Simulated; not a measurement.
# Sr2H2Ge2Ga2ScRh3B, a composed functional: a self-consistent calculation at fixed positions

Program: an electronic-structure code (development build), plane waves with its own PAW datasets. The cell is a stack of two films. It was generated, and needn't be a real material.

## Input

Lengths are in Å, energies in eV and positions fractional. Keys for the starting density, mixing and convergence are left out.

```yaml
crystal:
  lattice:
    - [4.27352, 0.131766, -0.108901]
    - [-0.143625, -4.447989, -0.061987]
    - [-0.327815, 0.171186, 11.917294]
  atoms:
    - { symbol: Sr, position: [0.812145, 0.460476, 0.272812], spin: 0.0 }
    - { symbol: Sr, position: [0.336826, 0.447265, 0.601038], spin: 0.0 }
    - { symbol: H, position: [0.811742, 0.387796, 0.053509], spin: 0.0 }
    - { symbol: H, position: [0.327442, 0.386925, 0.390266], spin: 0.0 }
    - { symbol: Ge, position: [0.330735, 0.888873, 0.164778], spin: 0.0 }
    - { symbol: Ge, position: [0.80612, 0.891044, 0.503388], spin: 0.0 }
    - { symbol: Ga, position: [0.863699, 0.020941, 0.061699], spin: 0.0 }
    - { symbol: Ga, position: [0.346801, 0.042515, 0.387855], spin: 0.0 }
    - { symbol: Sc, position: [0.954482, 0.346582, 0.906868], spin: 0.0 }
    - { symbol: Rh, position: [0.471408, 0.355914, 0.772703], spin: 1.0 }
    - { symbol: Rh, position: [0.923117, 0.834512, 0.780304], spin: 1.0 }
    - { symbol: Rh, position: [0.440863, 0.825041, 0.906421], spin: 1.0 }
    - { symbol: B, position: [0.438604, 0.799394, 0.762219], spin: 0.0 }
kpoints:
  mp_grid: { grid: [4, 4, 2], shift: [0.0, 0.0, 0.5] }
magnetization:
  spin_polarized: true
scf:
  occupations: { method: fermi_dirac }
hamiltonian:
  pseudopotentials: { kind: paw }
  xc: { exchange: { pbe: 0.33, rpbe: 0.67 }, correlation: pbe }
basis:
  ecutwfc: 420
```

## Result

- Free energy: -44818.9032 eV per cell, -3447.6079 eV per atom (its zero depends on the PAW datasets)
- Energy extrapolated to zero smearing: -44818.8213 eV per cell
- Valence electrons: 141
- k-points at the start of the run: 16
- Spin: collinear, with every site's spin moment under 0.01 μB

Electrons near each atom are the smooth valence density's integral over a sphere (radii in Å: Sr 1.40, H 0.66, Ge 1.40, Ga 1.40, Sc 1.40, Rh 1.40, B 1.15). The spheres may overlap, only waves up to 11 Å⁻¹ are summed, and the values aren't ionic charges.

| Atom | Electrons |
|---|---|
| Sr 1 | 8.09 |
| Sr 2 | 8.65 |
| H 3 | 0.71 |
| H 4 | 0.72 |
| Ge 5 | 12.95 |
| Ge 6 | 12.86 |
| Ga 7 | 12.37 |
| Ga 8 | 12.27 |
| Sc 9 | 9.83 |
| Rh 10 | 16.88 |
| Rh 11 | 16.44 |
| Rh 12 | 16.77 |
| B 13 | 3.89 |

Long-wave Fourier components of the smooth valence density, as its integral over the cell times exp(-iG·r), in electrons:

| h k l | d, Å | Re | Im |
|---|---|---|---|
| 0 0 1 | 11.901 | 14.8 | 21.3 |
| 0 0 2 | 5.950 | -8.98 | 19.4 |
| 0 1 0 | 4.440 | 25.3 | 14.0 |
| 1 0 0 | 4.262 | -9.71 | 0.97 |
| 0 1 -1 | 4.202 | 7.42 | 19.2 |
| 0 1 1 | 4.119 | 1.80 | -10.4 |
| 1 0 -1 | 4.084 | 7.56 | 5.63 |
| 0 0 3 | 3.967 | -24.2 | -12.4 |
| 1 0 1 | 3.945 | -0.84 | -2.05 |
| 0 1 -2 | 3.612 | 16.8 | 1.95 |
| 1 0 -2 | 3.558 | 7.22 | 15.8 |
| 0 1 2 | 3.507 | 18.0 | 1.99 |
| 1 0 2 | 3.379 | 9.92 | 2.69 |
| 1 -1 0 | 3.178 | 5.76 | -0.91 |

This state isn't known to be the ground state.
